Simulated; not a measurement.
# HgPd, a composed functional: a self-consistent calculation at fixed positions

Program: an electronic-structure code (development build), plane waves with its own PAW datasets. The cell is a known structure type with other elements put in, at an estimated volume. It was generated, and needn't be a real material.

## Input

Lengths are in Å, energies in eV and positions fractional. Keys for the starting density, mixing and convergence are left out.

```yaml
crystal:
  lattice:
    - [3.368955, 0.0, 0.0]
    - [0.0, 3.368955, 0.0]
    - [0.0, 0.0, 3.368955]
  atoms:
    - { symbol: Hg, position: [0.0, 0.0, 0.0] }
    - { symbol: Pd, position: [0.5, 0.5, 0.5] }
kpoints:
  mp_grid: { grid: [3, 3, 3], shift: [0, 0, 0] }
magnetization:
  spin_polarized: false
scf:
  occupations: { method: cold, width: 0.0331 }
hamiltonian:
  pseudopotentials: { kind: paw }
  xc:
    exchange: pbe
    correlation: pbe
    exx: { coeff: 0.26, omega: 0.192 }
basis:
  ecutwfc: 420
```

## Result

The hybrid ran on the mesh above. Its free energy and density were then corrected to a 5×5×5 mesh, by adding the change that a PBE run showed between the two meshes.

- Free energy: -20792.8719 eV per cell, -10396.4360 eV per atom (its zero depends on the PAW datasets)
- Valence electrons: 38
- k-points at the start of the run: 4
- Spin: not polarised

Electrons near each atom are the smooth valence density's integral over a sphere (radii in Å: Hg 1.40, Pd 1.40). The spheres may overlap, only waves up to 11 Å⁻¹ are summed, and the values aren't ionic charges.

| Atom | Electrons |
|---|---|
| Hg 1 | 18.55 |
| Pd 2 | 17.19 |

Long-wave Fourier components of the smooth valence density, as the integral over the cell of the density times exp(-iG·r), in electrons:

| h k l | d, Å | Re | Im |
|---|---|---|---|
| 0 0 1 | 3.369 | 0.92 | 0.00 |
| 0 1 0 | 3.369 | 0.92 | 0.00 |
| 1 0 0 | 3.369 | 0.92 | 0.00 |
| 0 1 1 | 2.382 | 19.3 | 0.00 |
| 0 1 -1 | 2.382 | 19.3 | 0.00 |
| 1 0 1 | 2.382 | 19.3 | 0.00 |
| 1 0 -1 | 2.382 | 19.3 | 0.00 |
| 1 1 0 | 2.382 | 19.3 | 0.00 |
| 1 -1 0 | 2.382 | 19.3 | 0.00 |
| 1 1 1 | 1.945 | 0.31 | 0.00 |
| 1 1 -1 | 1.945 | 0.31 | 0.00 |
| 1 -1 1 | 1.945 | 0.31 | 0.00 |
| 1 -1 -1 | 1.945 | 0.31 | 0.00 |
| 0 0 2 | 1.685 | 11.2 | 0.00 |

This state isn't known to be the ground state.
